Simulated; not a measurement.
# Cu4S8Sm4, a composed functional: a self-consistent calculation at fixed positions

Program: an electronic-structure code (development build), plane waves with its own PAW datasets. The cell matches entry 7222566 of the Crystallography Open Database, at 1.008 times its volume per atom.

## Input

Lengths are in Å, energies in eV and positions fractional. Keys for the starting density, mixing and convergence are left out.

```yaml
crystal:
  lattice:
    - [6.4895596, 0.0, 0.0]
    - [0.0, 7.12734602, 0.0]
    - [-0.99355715, 0.0, 6.72588448]
  atoms:
    - { symbol: Cu, position: [0.41213, 0.15632, 0.43792] }
    - { symbol: Cu, position: [0.58787, 0.65632, 0.06208] }
    - { symbol: Cu, position: [0.58787, 0.84368, 0.56208] }
    - { symbol: Cu, position: [0.41213, 0.34368, 0.93792] }
    - { symbol: S, position: [0.41032, 0.6154, 0.7179] }
    - { symbol: S, position: [0.58968, 0.1154, 0.7821] }
    - { symbol: S, position: [0.58968, 0.3846, 0.2821] }
    - { symbol: S, position: [0.41032, 0.8846, 0.2179] }
    - { symbol: S, position: [0.078, 0.22796, 0.5] }
    - { symbol: S, position: [0.922, 0.72796, 0.0] }
    - { symbol: S, position: [0.922, 0.77204, 0.5] }
    - { symbol: S, position: [0.078, 0.27204, 0.0] }
    - { symbol: Sm, position: [0.80692, 0.05128, 0.19726] }
    - { symbol: Sm, position: [0.19308, 0.55128, 0.30274] }
    - { symbol: Sm, position: [0.19308, 0.94872, 0.80274] }
    - { symbol: Sm, position: [0.80692, 0.44872, 0.69726] }
kpoints:
  mp_grid: { grid: [3, 3, 3], shift: [0.5, 0.5, 0.0] }
magnetization:
  spin_polarized: false
scf:
  occupations: { method: fermi_dirac }
  lower_state_search: standard
hamiltonian:
  pseudopotentials: { kind: paw }
  xc: { exchange: r2scan, correlation: pbe }
basis:
  ecutwfc: 500
```

## Result

- Free energy: -66803.6792 eV per cell, -4175.2299 eV per atom (its zero depends on the PAW datasets)
- Energy extrapolated to zero smearing: -66803.2307 eV per cell
- Valence electrons: 188
- k-points at the start of the run: 10
- Spin: not polarised

Electrons near each atom are the smooth valence density's integral over a sphere (radii in Å: Cu 1.40, S 1.32, Sm 1.40). The spheres may overlap, only waves up to 11 Å⁻¹ are summed, and the values aren't ionic charges.

| Atom | Electrons |
|---|---|
| Cu 1 | 18.63 |
| Cu 2 | 18.63 |
| Cu 3 | 18.63 |
| Cu 4 | 18.63 |
| S 5 | 5.49 |
| S 6 | 5.49 |
| S 7 | 5.49 |
| S 8 | 5.49 |
| S 9 | 5.50 |
| S 10 | 5.50 |
| S 11 | 5.50 |
| S 12 | 5.50 |
| Sm 13 | 13.62 |
| Sm 14 | 13.62 |
| Sm 15 | 13.62 |
| Sm 16 | 13.62 |

Long-wave Fourier components of the smooth valence density, as its integral over the cell times exp(-iG·r), in electrons:

| h k l | d, Å | Re | Im |
|---|---|---|---|
| 1 0 0 | 6.420 | -40.6 | 0.00 |
| 0 1 1 | 4.892 | -19.6 | 0.00 |
| 0 1 -1 | 4.892 | -19.6 | 0.00 |
| 1 1 0 | 4.770 | -17.4 | 0.00 |
| 1 -1 0 | 4.770 | 17.4 | 0.00 |
| 1 1 -1 | 4.107 | 5.57 | 0.00 |
| 1 -1 -1 | 4.107 | 5.57 | 0.00 |
| 1 1 1 | 3.706 | 50.5 | 0.00 |
| 1 -1 1 | 3.706 | 50.5 | 0.00 |
| 0 2 0 | 3.564 | -3.69 | 0.00 |
| 0 0 2 | 3.363 | 14.3 | 0.00 |
| 2 0 0 | 3.210 | 11.1 | 0.00 |
| 1 0 -2 | 3.176 | -67.0 | 0.00 |
| 0 2 1 | 3.149 | -30.2 | 0.00 |

This state isn't known to be the ground state.
